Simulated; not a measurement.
# Y4F4S4, r2SCAN: a self-consistent calculation at fixed positions

Program: an electronic-structure code (development build), plane waves with its own PAW datasets. The cell is strained, with displaced atoms. It was generated, and needn't be a real material.

## Input

Lengths are in Å, energies in eV and positions fractional. Keys for the starting density, mixing and convergence are left out.

```yaml
crystal:
  lattice:
    - [3.981049, 0.063129, -0.034354]
    - [-1.935853, 3.434944, 0.008042]
    - [-0.141179, -0.043348, 16.314952]
  atoms:
    - { symbol: "Y", position: [0.994976, 0.980325, 0.005585] }
    - { symbol: "Y", position: [0.000604, 0.974038, 0.500423] }
    - { symbol: F, position: [0.021366, 0.00081, 0.248363] }
    - { symbol: F, position: [0.990383, 0.9831, 0.748258] }
    - { symbol: "Y", position: [0.314378, 0.640122, 0.250754] }
    - { symbol: "Y", position: [0.679274, 0.333081, 0.747426] }
    - { symbol: F, position: [0.307514, 0.696997, 0.75083] }
    - { symbol: F, position: [0.670304, 0.323448, 0.246912] }
    - { symbol: S, position: [0.295023, 0.638729, 0.076896] }
    - { symbol: S, position: [0.689149, 0.336077, 0.585905] }
    - { symbol: S, position: [0.34358, 0.688311, 0.412555] }
    - { symbol: S, position: [0.662924, 0.31319, 0.913592] }
kpoints:
  mp_grid: { grid: [5, 5, 2], shift: [0.5, 0.5, 0.0] }
magnetization:
  spin_polarized: false
scf:
  occupations: { method: fermi_dirac }
  lower_state_search: "off"
hamiltonian:
  pseudopotentials: { kind: paw }
  xc: r2scan
basis:
  ecutwfc: 500
```

## Result

- Free energy: -22328.2316 eV per cell, -1860.6860 eV per atom (its zero depends on the PAW datasets)
- Energy extrapolated to zero smearing: -22328.2316 eV per cell
- Valence electrons: 96
- k-points at the start of the run: 26
- Spin: not polarised

Electrons near each atom are the smooth valence density's integral over a sphere (radii in Å: Y 1.40, F 0.96, S 1.32). The spheres may overlap, only waves up to 11 Å⁻¹ are summed, and the values aren't ionic charges.

| Atom | Electrons |
|---|---|
| Y 1 | 8.95 |
| Y 2 | 8.86 |
| F 3 | 6.81 |
| F 4 | 6.81 |
| Y 5 | 8.83 |
| Y 6 | 8.87 |
| F 7 | 6.81 |
| F 8 | 6.80 |
| S 9 | 5.59 |
| S 10 | 5.53 |
| S 11 | 5.52 |
| S 12 | 5.47 |

Long-wave Fourier components of the smooth valence density, as its integral over the cell times exp(-iG·r), in electrons:

| h k l | d, Å | Re | Im |
|---|---|---|---|
| 0 0 1 | 16.313 | 0.17 | -0.05 |
| 0 0 2 | 8.156 | -16.5 | -0.97 |
| 0 0 3 | 5.438 | 0.91 | -0.76 |
| 0 0 4 | 4.078 | 44.1 | -0.36 |
| 1 0 0 | 3.499 | 8.12 | -0.75 |
| 0 1 0 | 3.465 | 5.80 | 1.75 |
| 1 0 -1 | 3.433 | 7.69 | -0.74 |
| 1 0 1 | 3.409 | -6.91 | -0.25 |
| 1 -1 0 | 3.405 | 1.83 | -3.06 |
| 0 1 -1 | 3.393 | -4.40 | -2.20 |
| 0 1 1 | 3.386 | 3.54 | 0.60 |
| 1 -1 -1 | 3.341 | -6.14 | 2.61 |
| 1 -1 1 | 3.325 | 6.15 | -1.63 |
| 0 0 5 | 3.263 | 0.49 | -1.53 |

This state isn't known to be the ground state.
